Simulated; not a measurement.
# Ge2O10Na2Ta2, r2SCAN: a self-consistent calculation at fixed positions

Program: an electronic-structure code (development build), plane waves with its own PAW datasets. The cell is a slab in vacuum. It was generated, and needn't be a real material.

## Input

Lengths are in Å, energies in eV and positions fractional. Keys for the starting density, mixing and convergence are left out.

```yaml
crystal:
  lattice:
    - [6.891398, 0.0, 0.0]
    - [-0.242701, -7.951328, 0.0]
    - [0.0, 0.0, 20.6755357]
  atoms:
    - { symbol: Ge, position: [0.615992, 0.55293, 0.52235392] }
    - { symbol: Ge, position: [0.876195, 0.12448, 0.47759774] }
    - { symbol: O, position: [0.77771, 0.574413, 0.58888611] }
    - { symbol: O, position: [0.446978, 0.388058, 0.53530364] }
    - { symbol: O, position: [0.716834, 0.098929, 0.41205699] }
    - { symbol: O, position: [0.044808, 0.289, 0.46453719] }
    - { symbol: Na, position: [0.378503, 0.222803, 0.42580924] }
    - { symbol: Na, position: [0.116739, 0.457444, 0.57399664] }
    - { symbol: O, position: [0.367314, 0.048824, 0.52255845] }
    - { symbol: O, position: [0.119181, 0.615485, 0.47936419] }
    - { symbol: Ta, position: [0.251987, 0.833698, 0.50056973] }
    - { symbol: Ta, position: [0.002171, 0.494859, 0.4111139] }
    - { symbol: O, position: [0.734334, 0.511343, 0.44727213] }
    - { symbol: O, position: [0.497285, 0.738213, 0.50708587] }
    - { symbol: O, position: [0.750779, 0.162717, 0.54990007] }
    - { symbol: O, position: [0.988197, 0.936273, 0.49802902] }
kpoints:
  mp_grid: { grid: [3, 3, 1], shift: [0.0, 0.5, 0.0] }
magnetization:
  spin_polarized: false
scf:
  occupations: { method: fermi_dirac }
  lower_state_search: "off"
hamiltonian:
  pseudopotentials: { kind: paw }
  xc: r2scan
efield:
  axis: 3
  dipole_correction: true
  amplitude: -0.114
basis:
  ecutwfc: 500
```

## Result

- Free energy: -37149.5905 eV per cell, -2321.8494 eV per atom (its zero depends on the PAW datasets)
- Energy extrapolated to zero smearing: -37149.3654 eV per cell
- Valence electrons: 132
- k-points at the start of the run: 5
- Spin: not polarised

Electrons near each atom are the smooth valence density's integral over a sphere (radii in Å: Ge 1.40, O 0.95, Na 1.40, Ta 1.40). The spheres may overlap, only waves up to 11 Å⁻¹ are summed, and the values aren't ionic charges.

| Atom | Electrons |
|---|---|
| Ge 1 | 14.86 |
| Ge 2 | 14.99 |
| O 3 | 5.56 |
| O 4 | 5.60 |
| O 5 | 5.61 |
| O 6 | 5.78 |
| Na 7 | 8.20 |
| Na 8 | 8.20 |
| O 9 | 5.55 |
| O 10 | 5.80 |
| Ta 11 | 11.60 |
| Ta 12 | 11.28 |
| O 13 | 5.72 |
| O 14 | 5.85 |
| O 15 | 5.50 |
| O 16 | 5.77 |

Long-wave Fourier components of the smooth valence density, as its integral over the cell times exp(-iG·r), in electrons:

| h k l | d, Å | Re | Im |
|---|---|---|---|
| 0 0 1 | 20.675 | -124 | -6.30 |
| 0 0 2 | 10.338 | 102 | 10.0 |
| 0 1 0 | 7.951 | -17.9 | -10.6 |
| 0 1 1 | 7.421 | 8.89 | 5.68 |
| 0 1 -1 | 7.421 | 21.0 | 12.1 |
| 0 0 3 | 6.892 | -72.4 | -9.97 |
| 1 0 0 | 6.888 | 9.74 | 7.21 |
| 1 0 1 | 6.535 | -8.02 | -11.3 |
| 1 0 -1 | 6.535 | -8.10 | -0.61 |
| 0 1 2 | 6.303 | 3.10 | 1.89 |
| 0 1 -2 | 6.303 | -17.8 | -10.2 |
| 1 0 2 | 5.732 | 3.56 | 12.5 |
| 1 0 -2 | 5.732 | 4.04 | -7.09 |
| 1 -1 0 | 5.287 | -10.2 | 1.28 |

This state isn't known to be the ground state.
